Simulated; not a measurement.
# Y2Se6Ag2Ba, r2SCAN: a self-consistent calculation at fixed positions

Program: an electronic-structure code (development build), plane waves with its own PAW datasets. The cell is a crystal's, with a point defect. It was generated, and needn't be a real material.

## Input

Lengths are in Å, energies in eV and positions fractional. Keys for the starting density, mixing and convergence are left out.

```yaml
crystal:
  lattice:
    - [4.177729, -0.005685, 0.013837]
    - [2.098273, -6.969648, 0.014784]
    - [-0.034719, 0.011925, -10.502795]
  atoms:
    - { symbol: "Y", position: [0.973799, 0.011787, 0.990828] }
    - { symbol: "Y", position: [0.959323, 0.000914, 0.506356] }
    - { symbol: Se, position: [0.579244, 0.717327, 0.943321] }
    - { symbol: Se, position: [0.413804, 0.258171, 0.469014] }
    - { symbol: Se, position: [0.348724, 0.287347, 0.054145] }
    - { symbol: Se, position: [0.662941, 0.715183, 0.51694] }
    - { symbol: Ag, position: [0.4859, 0.924169, 0.741746] }
    - { symbol: Ag, position: [0.506201, 0.023322, 0.255683] }
    - { symbol: Se, position: [0.108093, 0.840807, 0.26806] }
    - { symbol: Se, position: [0.944426, 0.156384, 0.748936] }
    - { symbol: Ba, position: [0.253094, 0.49994, 0.738554] }
kpoints:
  mp_grid: { grid: [5, 3, 2], shift: [0.0, 0.0, 0.5] }
magnetization:
  spin_polarized: false
scf:
  occupations: { method: fermi_dirac, width: 0.0426 }
  lower_state_search: "off"
hamiltonian:
  pseudopotentials: { kind: paw }
  xc: r2scan
basis:
  ecutwfc: 500
```

## Result

- Free energy: -61773.8077 eV per cell, -5615.8007 eV per atom (its zero depends on the PAW datasets)
- Energy extrapolated to zero smearing: -61773.7816 eV per cell
- Valence electrons: 166
- k-points at the start of the run: 15
- Spin: not polarised

Electrons near each atom are the smooth valence density's integral over a sphere (radii in Å: Y 1.40, Se 1.40, Ag 1.40, Ba 1.40). The spheres may overlap, only waves up to 11 Å⁻¹ are summed, and the values aren't ionic charges.

| Atom | Electrons |
|---|---|
| Y 1 | 8.75 |
| Y 2 | 8.99 |
| Se 3 | 15.07 |
| Se 4 | 15.11 |
| Se 5 | 14.95 |
| Se 6 | 15.02 |
| Ag 7 | 18.22 |
| Ag 8 | 18.14 |
| Se 9 | 15.13 |
| Se 10 | 15.31 |
| Ba 11 | 7.37 |

Long-wave Fourier components of the smooth valence density, as its integral over the cell times exp(-iG·r), in electrons:

| h k l | d, Å | Re | Im |
|---|---|---|---|
| 0 0 1 | 10.503 | -5.60 | 8.79 |
| 0 1 0 | 6.967 | 48.9 | 4.54 |
| 0 1 -1 | 5.812 | -3.85 | 5.60 |
| 0 1 1 | 5.800 | -4.04 | -9.62 |
| 0 0 2 | 5.251 | -2.38 | 4.45 |
| 0 1 -2 | 4.198 | -20.3 | -7.65 |
| 0 1 2 | 4.189 | -40.9 | -2.21 |
| 1 1 0 | 4.005 | -18.6 | -1.51 |
| 1 0 0 | 3.999 | -30.8 | -6.56 |
| 1 1 -1 | 3.751 | -23.6 | -8.69 |
| 1 0 -1 | 3.744 | 13.2 | -10.1 |
| 1 1 1 | 3.733 | 30.4 | -3.40 |
| 1 0 1 | 3.730 | -13.2 | -5.04 |
| 0 0 3 | 3.501 | -0.73 | -5.58 |

This state isn't known to be the ground state.
